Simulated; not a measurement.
# Lu2Cl2O4H4, PBE: a self-consistent calculation at fixed positions

Program: an electronic-structure code (development build), plane waves with its own PAW datasets. The cell matches entry 4315699 of the Crystallography Open Database, at 1.025 times its volume per atom.

## Input

Lengths are in Å, energies in eV and positions fractional. Keys for the starting density, mixing and convergence are left out.

```yaml
crystal:
  lattice:
    - [6.2354, 0.0, 0.0]
    - [0.0, 3.542559, 0.0]
    - [-1.700394, 0.0, 6.383372]
  atoms:
    - { symbol: Lu, position: [0.27931, 0.25, 0.10637] }
    - { symbol: Lu, position: [0.72069, 0.75, 0.89363] }
    - { symbol: Cl, position: [0.2271, 0.75, 0.4222] }
    - { symbol: Cl, position: [0.7729, 0.25, 0.5778] }
    - { symbol: O, position: [0.1052, 0.75, 0.906] }
    - { symbol: O, position: [0.8948, 0.25, 0.094] }
    - { symbol: H, position: [0.131, 0.75, 0.7645] }
    - { symbol: H, position: [0.869, 0.25, 0.2355] }
    - { symbol: O, position: [0.5412, 0.75, 0.1582] }
    - { symbol: O, position: [0.4588, 0.25, 0.8418] }
    - { symbol: H, position: [0.6442, 0.75, 0.2996] }
    - { symbol: H, position: [0.3558, 0.25, 0.7004] }
kpoints:
  mp_grid: { grid: [3, 5, 3], shift: [0.5, 0.0, 0.0] }
magnetization:
  spin_polarized: false
scf:
  occupations: { method: fermi_dirac }
  lower_state_search: "off"
hamiltonian:
  pseudopotentials: { kind: paw }
  xc: pbe
basis:
  ecutwfc: 420
```

## Result

- Free energy: -33971.6080 eV per cell, -2830.9673 eV per atom (its zero depends on the PAW datasets)
- Energy extrapolated to zero smearing: -33971.6080 eV per cell
- Valence electrons: 92
- k-points at the start of the run: 15
- Spin: not polarised

Electrons near each atom are the smooth valence density's integral over a sphere (radii in Å: Lu 1.40, Cl 1.28, O 0.95, H 0.66). The spheres may overlap, only waves up to 11 Å⁻¹ are summed, and the values aren't ionic charges.

| Atom | Electrons |
|---|---|
| Lu 1 | 22.86 |
| Lu 2 | 22.86 |
| Cl 3 | 6.26 |
| Cl 4 | 6.26 |
| O 5 | 5.88 |
| O 6 | 5.88 |
| H 7 | 1.00 |
| H 8 | 1.00 |
| O 9 | 5.87 |
| O 10 | 5.87 |
| H 11 | 1.00 |
| H 12 | 1.00 |

Long-wave Fourier components of the smooth valence density, as its integral over the cell times exp(-iG·r), in electrons:

| h k l | d, Å | Re | Im |
|---|---|---|---|
| 0 0 1 | 6.383 | 39.8 | 0.00 |
| 1 0 0 | 6.025 | -8.31 | 0.00 |
| 1 0 -1 | 5.083 | 17.0 | 0.00 |
| 1 0 1 | 3.908 | -25.8 | 0.00 |
| 0 0 2 | 3.192 | 10.5 | 0.00 |
| 1 0 -2 | 3.179 | 25.7 | 0.00 |
| 0 1 1 | 3.098 | -15.6 | 0.00 |
| 0 1 -1 | 3.098 | 15.6 | 0.00 |
| 1 1 0 | 3.054 | -23.7 | 0.00 |
| 1 -1 0 | 3.054 | 23.7 | 0.00 |
| 2 0 -1 | 3.044 | -21.0 | 0.00 |
| 2 0 0 | 3.013 | -29.1 | 0.00 |
| 1 1 -1 | 2.906 | -20.2 | 0.00 |
| 1 -1 -1 | 2.906 | 20.2 | 0.00 |

This state isn't known to be the ground state.
